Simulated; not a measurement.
# Si4Th2Mn4, PBE: a self-consistent calculation at fixed positions

Program: an electronic-structure code (development build), plane waves with its own PAW datasets. The cell is strained, with displaced atoms. It was generated, and needn't be a real material.

## Input

Lengths are in Å, energies in eV and positions fractional. Keys for the starting density, mixing and convergence are left out.

```yaml
crystal:
  lattice:
    - [-2.076695, 1.972358, 5.294786]
    - [4.015298, -0.010565, -0.048813]
    - [-0.02113, 8.198381, -0.126343]
  atoms:
    - { symbol: Si, position: [0.743783, 0.355285, 0.324532] }
    - { symbol: Si, position: [0.7387, 0.368348, 0.795939] }
    - { symbol: Si, position: [0.236393, 0.594043, 0.166826] }
    - { symbol: Si, position: [0.280684, 0.633957, 0.671599] }
    - { symbol: Th, position: [0.977209, 0.007736, 0.005033] }
    - { symbol: Th, position: [0.020963, 0.019052, 0.49311] }
    - { symbol: Mn, position: [0.513356, 0.287439, 0.619718] }
    - { symbol: Mn, position: [0.50385, 0.262286, 0.120446] }
    - { symbol: Mn, position: [0.506397, 0.802054, 0.868095] }
    - { symbol: Mn, position: [0.518397, 0.768116, 0.37673] }
kpoints:
  mp_grid: { grid: [4, 5, 3], shift: [0.5, 0.5, 0.0] }
magnetization:
  spin_polarized: false
scf:
  occupations: { method: fermi_dirac }
  lower_state_search: "off"
hamiltonian:
  pseudopotentials: { kind: paw }
  xc: pbe
basis:
  ecutwfc: 420
```

## Result

- Free energy: -44609.8906 eV per cell, -4460.9891 eV per atom (its zero depends on the PAW datasets)
- Energy extrapolated to zero smearing: -44609.6385 eV per cell
- Valence electrons: 100
- k-points at the start of the run: 30
- Spin: not polarised

Electrons near each atom are the smooth valence density's integral over a sphere (radii in Å: Si 1.40, Th 1.40, Mn 1.40). The spheres may overlap, only waves up to 11 Å⁻¹ are summed, and the values aren't ionic charges.

| Atom | Electrons |
|---|---|
| Si 1 | 3.79 |
| Si 2 | 3.81 |
| Si 3 | 3.59 |
| Si 4 | 3.74 |
| Th 5 | 8.52 |
| Th 6 | 8.51 |
| Mn 7 | 14.95 |
| Mn 8 | 14.60 |
| Mn 9 | 14.83 |
| Mn 10 | 14.78 |

Long-wave Fourier components of the smooth valence density, as its integral over the cell times exp(-iG·r), in electrons:

| h k l | d, Å | Re | Im |
|---|---|---|---|
| 0 0 1 | 7.725 | -1.07 | 0.01 |
| 1 0 0 | 5.299 | -37.4 | 3.66 |
| 1 0 1 | 5.271 | 0.78 | -1.50 |
| 0 0 2 | 3.862 | 7.62 | -0.55 |
| 1 0 -1 | 3.814 | 0.69 | 1.44 |
| 1 -1 0 | 3.785 | 5.40 | 1.09 |
| 1 0 2 | 3.783 | 4.76 | -0.41 |
| 0 1 0 | 3.724 | 7.55 | -1.72 |
| 1 -1 1 | 3.567 | -2.94 | -1.59 |
| 0 1 1 | 3.526 | 2.31 | -0.26 |
| 1 -1 -1 | 3.252 | -2.79 | 2.16 |
| 0 1 -1 | 3.206 | 3.25 | -0.78 |
| 1 -1 2 | 2.876 | -29.0 | -5.93 |
| 0 1 2 | 2.859 | -29.6 | 6.08 |

This state isn't known to be the ground state.
